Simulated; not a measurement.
# PbCd6Li8, r2SCAN: a self-consistent calculation at fixed positions

Program: an electronic-structure code (development build), plane waves with its own PAW datasets. The cell is a known structure type with other elements put in, then strained and with its atoms displaced. It was generated, and needn't be a real material.

## Input

Lengths are in Å, energies in eV and positions fractional. Keys for the starting density, mixing and convergence are left out.

```yaml
crystal:
  lattice:
    - [6.515371, -0.047042, 0.016539]
    - [-3.298425, 5.645484, -0.138605]
    - [0.042705, -3.889429, 6.044328]
  atoms:
    - { symbol: Pb, position: [0.002697, 0.985756, 0.002581] }
    - { symbol: Cd, position: [0.389448, 0.144565, 0.247632] }
    - { symbol: Cd, position: [0.088166, 0.484493, 0.244169] }
    - { symbol: Cd, position: [0.757278, 0.864236, 0.252037] }
    - { symbol: Cd, position: [0.610713, 0.848817, 0.7574] }
    - { symbol: Cd, position: [0.893167, 0.490941, 0.74369] }
    - { symbol: Cd, position: [0.23526, 0.14276, 0.749181] }
    - { symbol: Li, position: [0.34048, 0.686943, 0.036683] }
    - { symbol: Li, position: [0.656608, 0.291888, 0.947554] }
    - { symbol: Li, position: [0.478006, 0.568421, 0.347607] }
    - { symbol: Li, position: [0.760608, 0.255085, 0.363136] }
    - { symbol: Li, position: [0.118758, 0.873668, 0.363513] }
    - { symbol: Li, position: [0.487039, 0.374115, 0.631981] }
    - { symbol: Li, position: [0.244952, 0.748437, 0.650595] }
    - { symbol: Li, position: [0.891419, 0.113725, 0.636101] }
kpoints:
  mp_grid: { grid: [4, 4, 3], shift: [0.5, 0.0, 0.0] }
magnetization:
  spin_polarized: false
scf:
  occupations: { method: fermi_dirac }
  lower_state_search: "off"
hamiltonian:
  pseudopotentials: { kind: paw }
  xc: r2scan
basis:
  ecutwfc: 500
```

## Result

- Free energy: -63159.7478 eV per cell, -4210.6499 eV per atom (its zero depends on the PAW datasets)
- Energy extrapolated to zero smearing: -63159.6920 eV per cell
- Valence electrons: 158
- k-points at the start of the run: 24
- Spin: not polarised

Electrons near each atom are the smooth valence density's integral over a sphere (radii in Å: Pb 1.40, Cd 1.40, Li 1.40). The spheres may overlap, only waves up to 11 Å⁻¹ are summed, and the values aren't ionic charges.

| Atom | Electrons |
|---|---|
| Pb 1 | 12.70 |
| Cd 2 | 19.18 |
| Cd 3 | 19.09 |
| Cd 4 | 19.09 |
| Cd 5 | 19.09 |
| Cd 6 | 19.14 |
| Cd 7 | 19.11 |
| Li 8 | 3.05 |
| Li 9 | 3.08 |
| Li 10 | 3.54 |
| Li 11 | 3.76 |
| Li 12 | 3.73 |
| Li 13 | 3.78 |
| Li 14 | 3.58 |
| Li 15 | 3.75 |

Long-wave Fourier components of the smooth valence density, as its integral over the cell times exp(-iG·r), in electrons:

| h k l | d, Å | Re | Im |
|---|---|---|---|
| 0 0 1 | 5.952 | 7.34 | -0.04 |
| 0 1 -1 | 5.431 | 9.98 | 2.68 |
| 1 -1 0 | 5.362 | 9.51 | 0.47 |
| 1 0 0 | 5.315 | 11.6 | 0.86 |
| 1 -1 1 | 4.848 | 13.7 | 1.30 |
| 1 0 -1 | 4.787 | 14.9 | -0.11 |
| 0 1 0 | 4.657 | 16.6 | -2.36 |
| 0 1 -2 | 3.578 | 1.85 | 0.56 |
| 1 -1 -1 | 3.462 | 1.33 | -0.04 |
| 1 0 1 | 3.459 | -0.01 | -0.85 |
| 1 -2 1 | 3.267 | -33.5 | -0.03 |
| 2 -1 0 | 3.257 | -36.9 | -2.07 |
| 1 1 -1 | 3.227 | -35.6 | -1.21 |
| 1 -1 2 | 3.061 | 5.34 | -1.01 |

This state isn't known to be the ground state.
